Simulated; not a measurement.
# S6Tl4Sn2, a composed functional: a self-consistent calculation at fixed positions

Program: an electronic-structure code (development build), plane waves with its own PAW datasets. The cell is disordered. It was generated, and needn't be a real material.

## Input

Lengths are in Å, energies in eV and positions fractional. Keys for the starting density, mixing and convergence are left out.

```yaml
crystal:
  lattice:
    - [7.280492, -0.22158, -0.368124]
    - [0.532264, 7.941401, 1.940781]
    - [0.210873, 1.1015, 6.476863]
  atoms:
    - { symbol: S, position: [0.257772, 0.799579, 0.359645] }
    - { symbol: S, position: [0.306518, 0.43122, 0.523363] }
    - { symbol: Tl, position: [0.668655, 0.202992, 0.951291] }
    - { symbol: Tl, position: [0.55134, 0.632601, 0.859378] }
    - { symbol: Tl, position: [0.972007, 0.472601, 0.14375] }
    - { symbol: Tl, position: [0.207968, 0.180409, 0.003972] }
    - { symbol: Sn, position: [0.338197, 0.034508, 0.614123] }
    - { symbol: Sn, position: [0.92717, 0.582676, 0.592247] }
    - { symbol: S, position: [0.996718, 0.849571, 0.842361] }
    - { symbol: S, position: [0.783098, 0.970222, 0.441629] }
    - { symbol: S, position: [0.610689, 0.310664, 0.354389] }
    - { symbol: S, position: [0.950289, 0.204169, 0.609528] }
kpoints:
  mp_grid: { grid: [3, 3, 3], shift: [0.0, 0.5, 0.0] }
magnetization:
  spin_polarized: false
scf:
  occupations: { method: gaussian, width: 0.0157 }
  lower_state_search: "off"
hamiltonian:
  pseudopotentials: { kind: paw }
  xc: { exchange: r2scan, correlation: pbesol }
basis:
  ecutwfc: 500
```

## Result

- Free energy: -63434.1981 eV per cell, -5286.1832 eV per atom (its zero depends on the PAW datasets)
- Energy extrapolated to zero smearing: -63434.1973 eV per cell
- Valence electrons: 116
- k-points at the start of the run: 14
- Spin: not polarised

Electrons near each atom are the smooth valence density's integral over a sphere (radii in Å: S 1.32, Tl 1.40, Sn 1.40). The spheres may overlap, only waves up to 11 Å⁻¹ are summed, and the values aren't ionic charges.

| Atom | Electrons |
|---|---|
| S 1 | 5.01 |
| S 2 | 5.02 |
| Tl 3 | 11.15 |
| Tl 4 | 11.12 |
| Tl 5 | 11.17 |
| Tl 6 | 11.15 |
| Sn 7 | 11.87 |
| Sn 8 | 11.89 |
| S 9 | 5.04 |
| S 10 | 5.00 |
| S 11 | 5.05 |
| S 12 | 5.07 |

Long-wave Fourier components of the smooth valence density, as its integral over the cell times exp(-iG·r), in electrons:

| h k l | d, Å | Re | Im |
|---|---|---|---|
| 0 1 0 | 7.511 | -4.76 | -13.2 |
| 1 0 0 | 7.287 | 7.64 | -0.49 |
| 0 0 1 | 6.027 | -0.97 | 15.4 |
| 0 1 1 | 6.015 | -9.13 | -5.17 |
| 1 1 0 | 5.325 | -11.9 | -9.58 |
| 1 -1 0 | 5.140 | -9.35 | -16.0 |
| 1 0 -1 | 4.726 | -3.21 | 10.8 |
| 1 -1 -1 | 4.654 | 2.48 | -6.03 |
| 1 1 1 | 4.624 | 12.5 | -6.86 |
| 1 0 1 | 4.566 | -3.90 | -1.33 |
| 0 1 -1 | 3.988 | 2.27 | -15.5 |
| 0 2 1 | 3.978 | 0.74 | -8.54 |
| 0 2 0 | 3.756 | 4.02 | -18.5 |
| 2 0 0 | 3.643 | 2.19 | 5.06 |

This state isn't known to be the ground state.
